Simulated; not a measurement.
# Rh3SiTb, PBE: a self-consistent calculation at fixed positions

Program: an electronic-structure code (development build), plane waves with its own PAW datasets. The cell is a known structure type with other elements put in, at an estimated volume. It was generated, and needn't be a real material.

## Input

Lengths are in Å, energies in eV and positions fractional. Keys for the starting density, mixing and convergence are left out.

```yaml
crystal:
  lattice:
    - [4.366737, 0.0, 0.0]
    - [0.0, 4.366737, 0.0]
    - [0.0, 0.0, 4.366737]
  atoms:
    - { symbol: Rh, position: [0.0, 0.5, 0.5], spin: 1, spin_axis: [0.57918, 0.60449, -0.54694] }
    - { symbol: Rh, position: [0.5, 0.0, 0.5], spin: 1, spin_axis: [-0.84016, -0.52782, 0.12466] }
    - { symbol: Rh, position: [0.5, 0.5, 0.0], spin: 1, spin_axis: [0.58892, -0.76856, -0.24997] }
    - { symbol: Si, position: [0.5, 0.5, 0.5] }
    - { symbol: Tb, position: [0.0, 0.0, 0.0], spin: 6, spin_axis: [0.09475, 0.8196, 0.56505] }
kpoints:
  mp_grid: { grid: [4, 4, 4], shift: [0.5, 0.5, 0.5] }
magnetization:
  noncollinear: true
  spin_orbit: false
scf:
  occupations: { method: fermi_dirac, width: 0.0119 }
hamiltonian:
  pseudopotentials: { kind: paw }
  xc: pbe
basis:
  ecutwfc: 420
```

## Result

- Free energy: -29791.0611 eV per cell, -5958.2122 eV per atom (its zero depends on the PAW datasets)
- Energy extrapolated to zero smearing: -29791.0576 eV per cell
- Valence electrons: 74
- k-points at the start of the run: 8
- Spin: spinor wavefunctions
- Total spin moment of the cell: about (0.6, 4.9, 3.4) μB

Electrons near each atom are the smooth valence density's integral over a sphere (radii in Å: Rh 1.40, Si 1.40, Tb 1.40). The spheres may overlap, only waves up to 11 Å⁻¹ are summed, and the values aren't ionic charges. The spin moments are the program's own, under a smooth weight round each atom that overlaps its neighbours', so an atom can show some of a neighbour's spin and they needn't add up to the total.

| Atom | Electrons | Spin moment (x, y, z), μB |
|---|---|---|
| Rh 1 | 16.54 | 0.00, 0.02, 0.01 |
| Rh 2 | 16.54 | 0.00, 0.01, 0.01 |
| Rh 3 | 16.54 | 0.00, 0.01, 0.01 |
| Si 4 | 5.35 | 0.00, 0.00, 0.00 |
| Tb 5 | 16.70 | 0.54, 4.66, 3.21 |

Long-wave Fourier components of the smooth valence density, as its integral over the cell times exp(-iG·r), in electrons:

| h k l | d, Å | Re | Im |
|---|---|---|---|
| 0 0 1 | 4.367 | -1.27 | 0.00 |
| 0 1 0 | 4.367 | -1.27 | 0.00 |
| 1 0 0 | 4.367 | -1.27 | 0.00 |
| 0 1 1 | 3.088 | 1.91 | 0.00 |
| 0 1 -1 | 3.088 | 1.91 | 0.00 |
| 1 0 1 | 3.088 | 1.90 | 0.00 |
| 1 0 -1 | 3.088 | 1.90 | 0.00 |
| 1 1 0 | 3.088 | 1.90 | 0.00 |
| 1 -1 0 | 3.088 | 1.90 | 0.00 |
| 1 1 1 | 2.521 | 36.4 | 0.00 |
| 1 1 -1 | 2.521 | 36.4 | 0.00 |
| 1 -1 1 | 2.521 | 36.4 | 0.00 |
| 1 -1 -1 | 2.521 | 36.4 | 0.00 |
| 0 0 2 | 2.183 | 31.4 | 0.00 |

A later search on this cell and these settings reached a state 11 meV per atom lower, so the state above isn't the ground state. An open f shell has many self-consistent states, and a run often ends in a higher one.
